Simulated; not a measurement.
# Ta4C4, PBE: a self-consistent calculation at fixed positions

Program: an electronic-structure code (development build), plane waves with its own PAW datasets. The cell is strained, with displaced atoms. It was generated, and needn't be a real material.

## Input

Lengths are in Å, energies in eV and positions fractional. Keys for the starting density, mixing and convergence are left out.

```yaml
crystal:
  lattice:
    - [-4.378993, -0.102678, -0.025472]
    - [0.025472, 0.007652, 4.471908]
    - [-2.074083, 4.445298, 2.23087]
  atoms:
    - { symbol: Ta, position: [0.002808, 0.01378, 0.995097] }
    - { symbol: Ta, position: [0.46765, 0.498004, 0.00041] }
    - { symbol: Ta, position: [0.252932, 0.720477, 0.481227] }
    - { symbol: Ta, position: [0.747849, 0.235624, 0.517838] }
    - { symbol: C, position: [0.266891, 0.262486, 0.488692] }
    - { symbol: C, position: [0.752218, 0.737395, 0.472866] }
    - { symbol: C, position: [0.98659, 0.524779, 0.999251] }
    - { symbol: C, position: [0.514506, 0.002994, 0.001725] }
kpoints:
  mp_grid: { grid: [5, 5, 4], shift: [0.5, 0.5, 0.5] }
magnetization:
  spin_polarized: false
scf:
  occupations: { method: fermi_dirac }
  lower_state_search: "off"
hamiltonian:
  pseudopotentials: { kind: paw }
  xc: pbe
basis:
  ecutwfc: 420
```

## Result

- Free energy: -40736.3985 eV per cell, -5092.0498 eV per atom (its zero depends on the PAW datasets)
- Energy extrapolated to zero smearing: -40736.3448 eV per cell
- Valence electrons: 68
- k-points at the start of the run: 50
- Spin: not polarised

Electrons near each atom are the smooth valence density's integral over a sphere (radii in Å: Ta 1.40, C 1.06). The spheres may overlap, only waves up to 11 Å⁻¹ are summed, and the values aren't ionic charges.

| Atom | Electrons |
|---|---|
| Ta 1 | 11.69 |
| Ta 2 | 11.62 |
| Ta 3 | 11.73 |
| Ta 4 | 11.64 |
| C 5 | 4.15 |
| C 6 | 4.10 |
| C 7 | 4.05 |
| C 8 | 4.15 |

Long-wave Fourier components of the smooth valence density, as its integral over the cell times exp(-iG·r), in electrons:

| h k l | d, Å | Re | Im |
|---|---|---|---|
| 0 0 1 | 4.489 | 0.18 | -0.59 |
| 0 1 1 | 4.008 | 3.61 | 0.30 |
| 1 0 0 | 4.007 | -0.38 | -1.37 |
| 0 1 0 | 3.998 | -1.31 | -0.55 |
| 1 0 1 | 3.863 | -0.94 | -0.96 |
| 1 -1 0 | 3.145 | 0.09 | 3.04 |
| 1 1 1 | 3.110 | 0.04 | -0.14 |
| 1 -1 -1 | 2.620 | 13.5 | 0.12 |
| 1 1 0 | 2.594 | 13.3 | 2.73 |
| 1 -1 1 | 2.534 | 12.9 | -0.50 |
| 1 0 -1 | 2.525 | 1.50 | -1.02 |
| 1 1 2 | 2.520 | 12.6 | 1.99 |
| 0 1 2 | 2.491 | -3.52 | -0.54 |
| 0 1 -1 | 2.484 | -0.57 | -0.49 |

This state isn't known to be the ground state.
